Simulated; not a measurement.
# GeKS3, PBE: a self-consistent calculation at fixed positions

Program: an electronic-structure code (development build), plane waves with its own PAW datasets. The cell is a known structure type with other elements put in, at an estimated volume. It was generated, and needn't be a real material.

## Input

Lengths are in Å, energies in eV and positions fractional. Keys for the starting density, mixing and convergence are left out.

```yaml
crystal:
  lattice:
    - [5.130014, 0.0, 0.0]
    - [0.0, 5.130014, 0.0]
    - [0.0, 0.0, 5.130014]
  atoms:
    - { symbol: Ge, position: [0.0, 0.0, 0.0] }
    - { symbol: K, position: [0.5, 0.5, 0.5] }
    - { symbol: S, position: [0.5, 0.0, 0.0] }
    - { symbol: S, position: [0.0, 0.5, 0.0] }
    - { symbol: S, position: [0.0, 0.0, 0.5] }
kpoints:
  mp_grid: { grid: [4, 4, 4], shift: [0.0, 0.0, 0.0] }
magnetization:
  spin_polarized: false
scf:
  occupations: { method: fermi_dirac }
  lower_state_search: "off"
hamiltonian:
  pseudopotentials: { kind: paw }
  xc: pbe
basis:
  ecutwfc: 420
```

## Result

- Free energy: -8539.6634 eV per cell, -1707.9327 eV per atom (its zero depends on the PAW datasets)
- Energy extrapolated to zero smearing: -8539.5501 eV per cell
- Valence electrons: 41
- k-points at the start of the run: 10
- Spin: not polarised

Electrons near each atom are the smooth valence density's integral over a sphere (radii in Å: Ge 1.40, K 1.40, S 1.32). The spheres may overlap, only waves up to 11 Å⁻¹ are summed, and the values aren't ionic charges.

| Atom | Electrons |
|---|---|
| Ge 1 | 12.60 |
| K 2 | 7.82 |
| S 3 | 5.09 |
| S 4 | 5.09 |
| S 5 | 5.09 |

Long-wave Fourier components of the smooth valence density, as its integral over the cell times exp(-iG·r), in electrons:

| h k l | d, Å | Re | Im |
|---|---|---|---|
| 0 0 1 | 5.130 | 9.36 | 0.00 |
| 0 1 0 | 5.130 | 9.36 | 0.00 |
| 1 0 0 | 5.130 | 9.36 | 0.00 |
| 0 1 1 | 3.627 | 12.8 | 0.00 |
| 0 1 -1 | 3.627 | 12.8 | 0.00 |
| 1 0 1 | 3.627 | 12.8 | 0.00 |
| 1 0 -1 | 3.627 | 12.8 | 0.00 |
| 1 1 0 | 3.627 | 12.8 | 0.00 |
| 1 -1 0 | 3.627 | 12.8 | 0.00 |
| 1 1 1 | 2.962 | -3.04 | 0.00 |
| 1 1 -1 | 2.962 | -3.04 | 0.00 |
| 1 -1 1 | 2.962 | -3.04 | 0.00 |
| 1 -1 -1 | 2.962 | -3.04 | 0.00 |
| 0 0 2 | 2.565 | 18.5 | 0.00 |

This state isn't known to be the ground state.
